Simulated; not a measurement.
# Pt4Se8, a composed functional: a self-consistent calculation at fixed positions

Program: an electronic-structure code (development build), plane waves with its own PAW datasets. The cell is a slab in vacuum. It was generated, and needn't be a real material.

## Input

Lengths are in Å, energies in eV and positions fractional. Keys for the starting density, mixing and convergence are left out.

```yaml
crystal:
  lattice:
    - [6.410576, 0.0, 0.0]
    - [0.047314, 8.852463, 0.0]
    - [0.0, 0.0, 16.4572]
  atoms:
    - { symbol: Pt, position: [0.988298, 0.819145, 0.104015] }
    - { symbol: Pt, position: [0.003035, 0.307617, 0.10146] }
    - { symbol: Pt, position: [0.508675, 0.057357, 0.243695] }
    - { symbol: Pt, position: [0.510893, 0.554474, 0.244885] }
    - { symbol: Se, position: [0.379334, 0.195379, 0.100177] }
    - { symbol: Se, position: [0.627944, 0.803521, 0.169252] }
    - { symbol: Se, position: [0.142115, 0.5662, 0.175072] }
    - { symbol: Se, position: [0.881892, 0.178418, 0.240823] }
    - { symbol: Se, position: [0.61827, 0.428775, 0.101658] }
    - { symbol: Se, position: [0.376245, 0.817366, 0.040162] }
    - { symbol: Se, position: [0.884456, 0.051337, 0.039432] }
    - { symbol: Se, position: [0.136782, 0.937971, 0.240203] }
kpoints:
  mp_grid: { grid: [3, 2, 1], shift: [0.0, 0.5, 0.0] }
magnetization:
  spin_polarized: false
scf:
  occupations: { method: fermi_dirac }
  lower_state_search: "off"
hamiltonian:
  pseudopotentials: { kind: paw }
  xc:
    exchange: { pbe: { weight: 1.0, kappa: 1.021, mu: 0.2768 } }
    correlation: pbesol
basis:
  ecutwfc: 420
```

## Result

- Free energy: -94601.8358 eV per cell, -7883.4863 eV per atom (its zero depends on the PAW datasets)
- Energy extrapolated to zero smearing: -94601.6170 eV per cell
- Valence electrons: 200
- k-points at the start of the run: 3
- Spin: not polarised

Electrons near each atom are the smooth valence density's integral over a sphere (radii in Å: Pt 1.40, Se 1.40). The spheres may overlap, only waves up to 11 Å⁻¹ are summed, and the values aren't ionic charges.

| Atom | Electrons |
|---|---|
| Pt 1 | 16.88 |
| Pt 2 | 16.77 |
| Pt 3 | 16.72 |
| Pt 4 | 16.68 |
| Se 5 | 14.75 |
| Se 6 | 14.83 |
| Se 7 | 14.81 |
| Se 8 | 14.75 |
| Se 9 | 14.77 |
| Se 10 | 14.70 |
| Se 11 | 14.91 |
| Se 12 | 14.80 |

Long-wave Fourier components of the smooth valence density, as its integral over the cell times exp(-iG·r), in electrons:

| h k l | d, Å | Re | Im |
|---|---|---|---|
| 0 0 1 | 16.457 | 102 | -142 |
| 0 1 0 | 8.852 | 24.8 | -0.06 |
| 0 0 2 | 8.229 | -35.3 | -106 |
| 0 1 1 | 7.796 | 10.9 | -12.3 |
| 0 1 -1 | 7.796 | 11.6 | 13.6 |
| 1 0 0 | 6.410 | -1.37 | 0.00 |
| 0 1 2 | 6.027 | 1.36 | -0.42 |
| 0 1 -2 | 6.027 | 0.71 | -3.40 |
| 1 0 1 | 5.973 | 7.99 | 5.34 |
| 1 0 -1 | 5.973 | 7.83 | -5.61 |
| 0 0 3 | 5.486 | -35.5 | -13.2 |
| 1 1 0 | 5.205 | 27.1 | -8.81 |
| 1 -1 0 | 5.179 | 1.28 | 10.9 |
| 1 0 2 | 5.057 | 13.2 | -8.52 |

This state isn't known to be the ground state.
